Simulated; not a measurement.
# V2O8Tb2, a composed functional: a self-consistent calculation at fixed positions

Program: an electronic-structure code (development build), plane waves with its own PAW datasets. The cell is a known structure type with other elements put in, then strained and with its atoms displaced. It was generated, and needn't be a real material.

## Input

Lengths are in Å, energies in eV and positions fractional. Keys for the starting density, mixing and convergence are left out.

```yaml
crystal:
  lattice:
    - [3.589101, 5.595396, 0.010759]
    - [3.613311, -5.61092, 0.01325]
    - [3.389095, -0.006468, -3.89017]
  atoms:
    - { symbol: V, position: [0.099001, 0.881919, 0.757216] }
    - { symbol: V, position: [0.892392, 0.09877, 0.234427] }
    - { symbol: O, position: [0.789432, 0.718635, 0.221247] }
    - { symbol: O, position: [0.270048, 0.221695, 0.284132] }
    - { symbol: O, position: [0.259468, 0.31429, 0.732019] }
    - { symbol: O, position: [0.747502, 0.795661, 0.697613] }
    - { symbol: O, position: [0.059501, 0.628438, 0.664617] }
    - { symbol: O, position: [0.34505, 0.922927, 0.873073] }
    - { symbol: O, position: [0.939054, 0.374447, 0.33594] }
    - { symbol: O, position: [0.641597, 0.04062, 0.156269] }
    - { symbol: Tb, position: [0.624228, 0.366008, 0.753947] }
    - { symbol: Tb, position: [0.403528, 0.647869, 0.215563] }
kpoints:
  mp_grid: { grid: [4, 4, 5], shift: [0.0, 0.0, 0.5] }
magnetization:
  spin_polarized: false
scf:
  occupations: { method: fermi_dirac, width: 0.0763 }
  lower_state_search: "off"
hamiltonian:
  pseudopotentials: { kind: paw }
  xc: { exchange: { rpbe: 0.62, slater: 0.38 }, correlation: lyp }
basis:
  ecutwfc: 420
```

## Result

- Free energy: -29934.9945 eV per cell, -2494.5829 eV per atom (its zero depends on the PAW datasets)
- Energy extrapolated to zero smearing: -29934.4562 eV per cell
- Valence electrons: 112
- k-points at the start of the run: 42
- Spin: not polarised

Electrons near each atom are the smooth valence density's integral over a sphere (radii in Å: V 1.40, O 0.95, Tb 1.40). The spheres may overlap, only waves up to 11 Å⁻¹ are summed, and the values aren't ionic charges.

| Atom | Electrons |
|---|---|
| V 1 | 12.57 |
| V 2 | 12.50 |
| O 3 | 5.60 |
| O 4 | 5.56 |
| O 5 | 5.56 |
| O 6 | 5.60 |
| O 7 | 5.57 |
| O 8 | 5.60 |
| O 9 | 5.52 |
| O 10 | 5.66 |
| Tb 11 | 16.78 |
| Tb 12 | 16.85 |

Long-wave Fourier components of the smooth valence density, as its integral over the cell times exp(-iG·r), in electrons:

| h k l | d, Å | Re | Im |
|---|---|---|---|
| 1 -1 0 | 5.603 | 6.29 | -0.14 |
| 0 1 0 | 4.905 | -1.20 | 3.23 |
| 1 0 0 | 4.892 | -2.65 | 2.09 |
| 0 1 1 | 4.678 | 8.76 | 0.62 |
| 1 0 1 | 4.669 | -6.52 | 0.24 |
| 0 0 1 | 3.901 | 3.36 | -0.33 |
| 1 1 1 | 3.595 | -2.59 | 0.75 |
| 1 -1 1 | 3.202 | 38.9 | 0.77 |
| 1 -1 -1 | 3.201 | -43.5 | 3.36 |
| 1 -2 0 | 3.086 | 4.49 | 2.34 |
| 2 -1 0 | 3.075 | 0.90 | -2.82 |
| 0 2 1 | 3.032 | -38.5 | -2.32 |
| 1 -2 -1 | 3.026 | -1.61 | 0.45 |
| 2 0 1 | 3.020 | 37.7 | -0.87 |

This state isn't known to be the ground state.
